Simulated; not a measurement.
# O6F2K6C2, a composed functional: a self-consistent calculation at fixed positions

Program: an electronic-structure code (development build), plane waves with its own PAW datasets. The cell is strained, with displaced atoms. It was generated, and needn't be a real material.

## Input

Lengths are in Å, energies in eV and positions fractional. Keys for the starting density, mixing and convergence are left out.

```yaml
crystal:
  lattice:
    - [3.613794, 2.000043, 5.489991]
    - [-3.490596, 1.978412, 5.414839]
    - [0.042866, -4.096092, 5.498519]
  atoms:
    - { symbol: O, position: [0.92265, 0.75256, 0.575611] }
    - { symbol: O, position: [0.58, 0.931585, 0.733254] }
    - { symbol: O, position: [0.751032, 0.57809, 0.924476] }
    - { symbol: O, position: [0.064014, 0.258035, 0.422248] }
    - { symbol: O, position: [0.406698, 0.071439, 0.258127] }
    - { symbol: O, position: [0.244079, 0.422436, 0.094278] }
    - { symbol: F, position: [0.007389, 0.992017, 0.991516] }
    - { symbol: F, position: [0.506437, 0.490685, 0.504207] }
    - { symbol: K, position: [0.305123, 0.762169, 0.184428] }
    - { symbol: K, position: [0.172403, 0.337294, 0.745956] }
    - { symbol: K, position: [0.760494, 0.188594, 0.309866] }
    - { symbol: K, position: [0.665388, 0.268344, 0.835291] }
    - { symbol: K, position: [0.804193, 0.705885, 0.246649] }
    - { symbol: K, position: [0.269236, 0.797612, 0.675967] }
    - { symbol: C, position: [0.759594, 0.744609, 0.743678] }
    - { symbol: C, position: [0.240274, 0.243702, 0.26334] }
kpoints:
  mp_grid: { grid: [3, 3, 3], shift: [0.5, 0.5, 0.0] }
magnetization:
  spin_polarized: false
scf:
  occupations: { method: fermi_dirac }
  lower_state_search: "off"
hamiltonian:
  pseudopotentials: { kind: paw }
  xc: { exchange: r2scan, correlation: pbe }
basis:
  ecutwfc: 500
```

## Result

- Free energy: -14801.0561 eV per cell, -925.0660 eV per atom (its zero depends on the PAW datasets)
- Energy extrapolated to zero smearing: -14801.0561 eV per cell
- Valence electrons: 112
- k-points at the start of the run: 14
- Spin: not polarised

Electrons near each atom are the smooth valence density's integral over a sphere (radii in Å: O 0.95, F 0.96, K 1.40, C 1.06). The spheres may overlap, only waves up to 11 Å⁻¹ are summed, and the values aren't ionic charges.

| Atom | Electrons |
|---|---|
| O 1 | 6.22 |
| O 2 | 6.00 |
| O 3 | 6.13 |
| O 4 | 6.18 |
| O 5 | 6.17 |
| O 6 | 6.14 |
| F 7 | 6.78 |
| F 8 | 6.79 |
| K 9 | 7.90 |
| K 10 | 7.92 |
| K 11 | 7.91 |
| K 12 | 7.91 |
| K 13 | 7.92 |
| K 14 | 7.92 |
| C 15 | 6.75 |
| C 16 | 7.10 |

Long-wave Fourier components of the smooth valence density, as the integral over the cell of the density times exp(-iG·r), in electrons:

| h k l | d, Å | Re | Im |
|---|---|---|---|
| 1 0 0 | 5.780 | 0.40 | -0.14 |
| 0 0 1 | 5.732 | -0.90 | -0.79 |
| 0 1 0 | 5.685 | -1.08 | 0.89 |
| 1 1 1 | 5.466 | -0.20 | 0.39 |
| 1 0 1 | 4.964 | -2.58 | -0.81 |
| 0 1 1 | 4.896 | -3.28 | -2.96 |
| 1 1 0 | 4.852 | -2.27 | -0.38 |
| 1 -1 0 | 3.552 | 6.02 | 0.00 |
| 1 0 -1 | 3.532 | 7.56 | 1.66 |
| 0 1 -1 | 3.513 | 6.99 | 2.11 |
| 2 1 1 | 3.428 | 26.3 | -1.42 |
| 1 1 2 | 3.424 | 27.9 | 1.51 |
| 1 2 1 | 3.366 | 24.8 | 0.55 |
| 1 -1 1 | 3.021 | 0.39 | -2.78 |

This state isn't known to be the ground state.
